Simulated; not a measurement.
# Ba2AuBrO2Pt, r2SCAN0: a self-consistent calculation at fixed positions

Program: an electronic-structure code (development build), plane waves with its own PAW datasets. The cell is a crystal's, with a point defect. It was generated, and needn't be a real material.

## Input

Lengths are in Å, energies in eV and positions fractional. Keys for the starting density, mixing and convergence are left out.

```yaml
crystal:
  lattice:
    - [4.511506, -0.106909, 0.025468]
    - [-2.348339, 3.878863, 0.054608]
    - [-2.22828, 1.506701, 10.309166]
  atoms:
    - { symbol: Ba, position: [0.755197, 0.271187, 0.246548] }
    - { symbol: Ba, position: [0.257163, 0.753864, 0.748543] }
    - { symbol: Au, position: [0.489802, 0.510306, 0.506851] }
    - { symbol: Br, position: [0.99169, 0.990512, 0.005389] }
    - { symbol: O, position: [0.433969, 0.569497, 0.319461] }
    - { symbol: O, position: [0.569596, 0.458887, 0.667099] }
    - { symbol: Pt, position: [0.114434, 0.95018, 0.459197] }
kpoints:
  mp_grid: { grid: [3, 3, 1], shift: [0, 0, 0] }
magnetization:
  spin_polarized: false
scf:
  occupations: { method: fermi_dirac }
hamiltonian:
  pseudopotentials: { kind: paw }
  xc: r2scan0
basis:
  ecutwfc: 500
```

## Result

The hybrid ran on the mesh above. Its free energy and density were then corrected to a 5×5×2 mesh, by adding the change that an r2SCAN run showed between the two meshes.

- Free energy: -41554.4803 eV per cell, -5936.3543 eV per atom (its zero depends on the PAW datasets)
- Valence electrons: 76
- k-points at the start of the run: 5
- Spin: not polarised

Electrons near each atom are the smooth valence density's integral over a sphere (radii in Å: Ba 1.40, Au 1.40, Br 1.40, O 0.95, Pt 1.40). The spheres may overlap, only waves up to 11 Å⁻¹ are summed, and the values aren't ionic charges.

| Atom | Electrons |
|---|---|
| Ba 1 | 7.36 |
| Ba 2 | 7.35 |
| Au 3 | 19.25 |
| Br 4 | 6.10 |
| O 5 | 5.73 |
| O 6 | 6.02 |
| Pt 7 | 17.31 |

Long-wave Fourier components of the smooth valence density, as its integral over the cell times exp(-iG·r), in electrons:

| h k l | d, Å | Re | Im |
|---|---|---|---|
| 0 0 1 | 10.294 | -33.6 | -4.10 |
| 0 0 2 | 5.147 | 14.8 | 4.72 |
| 1 -1 -1 | 3.938 | -22.7 | 10.2 |
| 1 -1 0 | 3.835 | 22.2 | -9.38 |
| 1 0 0 | 3.787 | -9.22 | -9.22 |
| 0 1 0 | 3.775 | -7.31 | 6.10 |
| 0 1 1 | 3.740 | 4.51 | -8.12 |
| 1 0 -1 | 3.669 | 8.66 | 12.5 |
| 1 -1 -2 | 3.539 | 27.5 | -9.42 |
| 1 0 1 | 3.450 | 14.6 | 5.69 |
| 0 0 3 | 3.431 | -8.50 | -5.83 |
| 0 1 -1 | 3.377 | 13.6 | -1.58 |
| 1 -1 1 | 3.327 | -15.2 | 7.46 |
| 0 1 2 | 3.302 | 2.19 | 10.6 |

This state isn't known to be the ground state.
